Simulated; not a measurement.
# KF6RhRb2, PBEsol: a self-consistent calculation at fixed positions

Program: an electronic-structure code (development build), plane waves with its own PAW datasets. The cell is strained, with displaced atoms. It was generated, and needn't be a real material.

## Input

Lengths are in Å, energies in eV and positions fractional. Keys for the starting density, mixing and convergence are left out.

```yaml
crystal:
  lattice:
    - [0.011826, 4.583316, 4.547085]
    - [4.61066, -0.00456, 4.56347]
    - [4.589644, 4.578687, 0.016456]
  atoms:
    - { symbol: K, position: [0.505625, 0.503655, 0.498018] }
    - { symbol: F, position: [0.761959, 0.226897, 0.238807] }
    - { symbol: F, position: [0.216046, 0.77625, 0.224114] }
    - { symbol: F, position: [0.222126, 0.782827, 0.781961] }
    - { symbol: F, position: [0.769144, 0.225078, 0.783266] }
    - { symbol: F, position: [0.231451, 0.228813, 0.766182] }
    - { symbol: F, position: [0.77114, 0.77788, 0.233318] }
    - { symbol: Rh, position: [0.986677, 0.012571, 0.992412] }
    - { symbol: Rb, position: [0.258335, 0.236037, 0.250189] }
    - { symbol: Rb, position: [0.745297, 0.76049, 0.747511] }
kpoints:
  mp_grid: { grid: [4, 4, 4], shift: [0.5, 0.5, 0.0] }
magnetization:
  spin_polarized: false
scf:
  occupations: { method: fermi_dirac }
  lower_state_search: "off"
hamiltonian:
  pseudopotentials: { kind: paw }
  xc: pbesol
basis:
  ecutwfc: 420
```

## Result

- Free energy: -19097.7568 eV per cell, -1909.7757 eV per atom (its zero depends on the PAW datasets)
- Energy extrapolated to zero smearing: -19097.7563 eV per cell
- Valence electrons: 86
- k-points at the start of the run: 32
- Spin: not polarised

Electrons near each atom are the smooth valence density's integral over a sphere (radii in Å: K 1.40, F 0.96, Rh 1.40, Rb 1.40). The spheres may overlap, only waves up to 11 Å⁻¹ are summed, and the values aren't ionic charges.

| Atom | Electrons |
|---|---|
| K 1 | 7.92 |
| F 2 | 6.64 |
| F 3 | 6.64 |
| F 4 | 6.66 |
| F 5 | 6.69 |
| F 6 | 6.64 |
| F 7 | 6.66 |
| Rh 8 | 16.25 |
| Rb 9 | 7.43 |
| Rb 10 | 7.43 |

Long-wave Fourier components of the smooth valence density, as its integral over the cell times exp(-iG·r), in electrons:

| h k l | d, Å | Re | Im |
|---|---|---|---|
| 0 1 0 | 5.299 | 14.5 | -1.06 |
| 1 1 1 | 5.292 | 13.9 | 0.87 |
| 1 0 0 | 5.273 | 11.9 | 1.58 |
| 0 0 1 | 5.266 | 12.5 | 0.37 |
| 0 1 1 | 4.594 | 21.4 | -0.15 |
| 1 0 1 | 4.583 | 21.4 | 1.09 |
| 1 1 0 | 4.547 | 21.1 | 0.83 |
| 1 -1 0 | 3.248 | 15.2 | 0.26 |
| 1 2 1 | 3.243 | 15.6 | 1.00 |
| 1 1 2 | 3.241 | 15.6 | 2.01 |
| 2 1 1 | 3.228 | 15.3 | 0.76 |
| 0 1 -1 | 3.228 | 15.1 | -1.12 |
| 1 0 -1 | 3.220 | 14.8 | -0.40 |
| 0 2 1 | 2.774 | 2.65 | -0.47 |

This state isn't known to be the ground state.
